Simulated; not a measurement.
# ErH2, PBE: a self-consistent calculation at fixed positions

Program: an electronic-structure code (development build), plane waves with its own PAW datasets. The cell is a known structure type with other elements put in, then strained and with its atoms displaced. It was generated, and needn't be a real material.

## Input

Lengths are in Å, energies in eV and positions fractional. Keys for the starting density, mixing and convergence are left out.

```yaml
crystal:
  lattice:
    - [-0.005739, 2.497965, 2.533384]
    - [2.555406, -0.03136, 2.559005]
    - [2.522567, 2.490748, 0.001478]
  atoms:
    - { symbol: Er, position: [0.076298, 0.021806, 0.944045], spin: -1.07 }
    - { symbol: H, position: [0.294157, 0.260648, 0.184925] }
    - { symbol: H, position: [0.75016, 0.682607, 0.798599] }
kpoints:
  mp_grid: { grid: [6, 6, 6], shift: [0.5, 0.5, 0.5] }
magnetization:
  spin_polarized: true
scf:
  occupations: { method: fermi_dirac, width: 0.0261 }
  lower_state_search: "off"
hamiltonian:
  pseudopotentials: { kind: paw }
  xc: pbe
basis:
  ecutwfc: 420
```

## Result

- Free energy: -12120.4656 eV per cell, -4040.1552 eV per atom (its zero depends on the PAW datasets)
- Valence electrons: 24
- Spin: collinear
- Total spin moment of the cell: about -2.6 μB

Electrons near each atom are the smooth valence density's integral over a sphere (radii in Å: Er 1.40, H 0.66). The spheres may overlap, only waves up to 11 Å⁻¹ are summed, and the values aren't ionic charges. The spin moments are the program's own, from other spheres that don't overlap.

| Atom | Electrons | Spin moment, μB |
|---|---|---|
| Er 1 | 20.06 | -2.56 |
| H 2 | 0.72 | 0.00 |
| H 3 | 0.73 | 0.00 |

Long-wave Fourier components of the smooth valence density, as its integral over the cell times exp(-iG·r), in electrons:

| h k l | d, Å | Re | Im |
|---|---|---|---|
| 0 1 0 | 2.959 | 13.8 | -2.01 |
| 1 0 0 | 2.919 | 12.4 | -6.51 |
| 1 1 1 | 2.910 | 13.7 | -3.70 |
| 0 0 1 | 2.908 | 13.8 | 4.91 |
| 1 1 0 | 2.545 | 9.24 | -7.52 |
| 0 1 1 | 2.542 | 11.3 | 2.43 |
| 1 0 1 | 2.510 | 11.3 | -1.51 |
| 1 2 1 | 1.808 | 9.07 | -3.29 |
| 1 -1 0 | 1.800 | 9.21 | -3.26 |
| 0 1 -1 | 1.796 | 8.56 | -4.09 |
| 1 0 -1 | 1.789 | 6.70 | -6.69 |
| 2 1 1 | 1.779 | 7.28 | -5.99 |
| 1 1 2 | 1.772 | 9.48 | 0.87 |
| 1 2 0 | 1.543 | 5.43 | -4.70 |

This state isn't known to be the ground state. An open f shell has many self-consistent states, and a run often ends in a higher one.
